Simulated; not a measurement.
# Os2O4, r2SCAN +U: a self-consistent calculation at fixed positions

Program: an electronic-structure code (development build), plane waves with its own PAW datasets. The cell is a known structure type with other elements put in, at an estimated volume. It was generated, and needn't be a real material.

## Input

Lengths are in Å, energies in eV and positions fractional. Keys for the starting density, mixing and convergence are left out.

```yaml
crystal:
  lattice:
    - [4.69472789, 0.0, 0.0]
    - [0.0, 4.69472789, 0.0]
    - [0.0, 0.0, 3.08608725]
  atoms:
    - { symbol: Os, position: [0.0, 0.0, 0.0], spin: 4.0 }
    - { symbol: Os, position: [0.5, 0.5, 0.5], spin: 4.0 }
    - { symbol: O, position: [0.304, 0.304, 0.0] }
    - { symbol: O, position: [0.696, 0.696, 0.0] }
    - { symbol: O, position: [0.804, 0.196, 0.5] }
    - { symbol: O, position: [0.196, 0.804, 0.5] }
kpoints:
  mp_grid: { grid: [4, 4, 6], shift: [0.5, 0.5, 0.5] }
magnetization:
  spin_polarized: true
scf:
  occupations: { method: gaussian, width: 0.0452 }
hamiltonian:
  pseudopotentials: { kind: paw }
  xc: r2scan
  hubbard:
    projectors: all-electron-ortho-atomic
    sites: [{ species: Os, l: d, u_eff: 2.48 }]
basis:
  ecutwfc: 500
```

## Result

- Free energy: -25061.3314 eV per cell, -4176.8886 eV per atom (its zero depends on the PAW datasets)
- Energy extrapolated to zero smearing: -25061.3314 eV per cell
- Valence electrons: 56
- k-points at the start of the run: 48 (the crystal's symmetry wasn't imposed)
- Spin: collinear
- Total spin moment of the cell: about 0.0 μB

Electrons near each atom are the smooth valence density's integral over a sphere (radii in Å: Os 1.40, O 0.95). The spheres may overlap, only waves up to 11 Å⁻¹ are summed, and the values aren't ionic charges. The spin moments are the program's own, from other spheres that don't overlap.

| Atom | Electrons | Spin moment, μB |
|---|---|---|
| Os 1 | 15.11 | 0.98 |
| Os 2 | 15.11 | -0.98 |
| O 3 | 5.80 | -0.03 |
| O 4 | 5.80 | -0.03 |
| O 5 | 5.80 | 0.03 |
| O 6 | 5.80 | 0.03 |

Long-wave Fourier components of the smooth valence density, as its integral over the cell times exp(-iG·r), in electrons:

| h k l | d, Å | Re | Im |
|---|---|---|---|
| 1 1 0 | 3.320 | 21.5 | 0.00 |
| 1 -1 0 | 3.320 | 21.5 | 0.00 |
| 0 1 1 | 2.579 | 9.80 | 0.00 |
| 0 1 -1 | 2.579 | 9.80 | 0.00 |
| 1 0 1 | 2.579 | 9.80 | 0.00 |
| 1 0 -1 | 2.579 | 9.80 | 0.00 |
| 0 2 0 | 2.347 | 2.12 | 0.00 |
| 2 0 0 | 2.347 | 2.12 | 0.00 |
| 1 1 1 | 2.260 | -12.3 | 0.00 |
| 1 1 -1 | 2.260 | -12.3 | 0.00 |
| 1 -1 1 | 2.260 | 12.3 | 0.00 |
| 1 -1 -1 | 2.260 | 12.3 | 0.00 |
| 1 2 0 | 2.099 | 7.85 | 0.00 |
| 1 -2 0 | 2.099 | -7.85 | 0.00 |

This state isn't known to be the ground state.
